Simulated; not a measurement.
# Al2Se6, a composed functional: a self-consistent calculation at fixed positions

Program: an electronic-structure code (development build), plane waves with its own PAW datasets. The cell is a known structure type with other elements put in, at an estimated volume. It was generated, and needn't be a real material.

## Input

Lengths are in Å, energies in eV and positions fractional. Keys for the starting density, mixing and convergence are left out.

```yaml
crystal:
  lattice:
    - [3.150171, 5.456246, 0.0]
    - [-3.150171, 5.456246, 0.0]
    - [0.0, -3.637497, 5.571468]
  atoms:
    - { symbol: Al, position: [0.0, 0.0, 0.0] }
    - { symbol: Al, position: [0.5, 0.5, 0.5] }
    - { symbol: Se, position: [0.878, 0.622, 0.75] }
    - { symbol: Se, position: [0.25, 0.878, 0.75] }
    - { symbol: Se, position: [0.622, 0.25, 0.75] }
    - { symbol: Se, position: [0.122, 0.378, 0.25] }
    - { symbol: Se, position: [0.75, 0.122, 0.25] }
    - { symbol: Se, position: [0.378, 0.75, 0.25] }
kpoints:
  mp_grid: { grid: [2, 2, 2], shift: [0, 0, 0] }
magnetization:
  spin_polarized: false
scf:
  occupations: { method: fermi_dirac }
hamiltonian:
  pseudopotentials: { kind: paw }
  xc: { exchange: pbe, correlation: pbe, exx: { coeff: 0.357 } }
basis:
  ecutwfc: 420
```

## Result

The hybrid ran on the mesh above. Its free energy and density were then corrected to a 4×4×3 mesh, by adding the change that a PBE run showed between the two meshes.

- Free energy: -33900.2942 eV per cell, -4237.5368 eV per atom (its zero depends on the PAW datasets)
- Valence electrons: 102
- k-points at the start of the run: 4
- Spin: not polarised

Electrons near each atom are the smooth valence density's integral over a sphere (radii in Å: Al 1.40, Se 1.40). The spheres may overlap, only waves up to 11 Å⁻¹ are summed, and the values aren't ionic charges.

| Atom | Electrons |
|---|---|
| Al 1 | 2.51 |
| Al 2 | 2.51 |
| Se 3 | 14.84 |
| Se 4 | 14.84 |
| Se 5 | 14.84 |
| Se 6 | 14.84 |
| Se 7 | 14.84 |
| Se 8 | 14.84 |

Long-wave Fourier components of the smooth valence density, as its integral over the cell times exp(-iG·r), in electrons:

| h k l | d, Å | Re | Im |
|---|---|---|---|
| 0 1 -1 | 4.569 | 13.0 | 0.00 |
| 1 0 -1 | 4.569 | 13.0 | 0.00 |
| 1 1 0 | 4.569 | 13.0 | 0.00 |
| 0 1 1 | 3.317 | -7.48 | 0.00 |
| 1 0 1 | 3.317 | -7.48 | 0.00 |
| 1 1 -2 | 3.317 | -7.47 | 0.00 |
| 1 2 -1 | 3.150 | -30.6 | 0.00 |
| 1 -1 0 | 3.150 | -30.6 | 0.00 |
| 2 1 -1 | 3.150 | -30.6 | 0.00 |
| 0 0 2 | 2.786 | -61.3 | 0.00 |
| 1 2 0 | 2.742 | 49.6 | 0.00 |
| 1 2 -2 | 2.742 | -49.6 | 0.00 |
| 1 -1 1 | 2.742 | 49.6 | 0.00 |
| 1 -1 -1 | 2.742 | -49.6 | 0.00 |

This state isn't known to be the ground state.
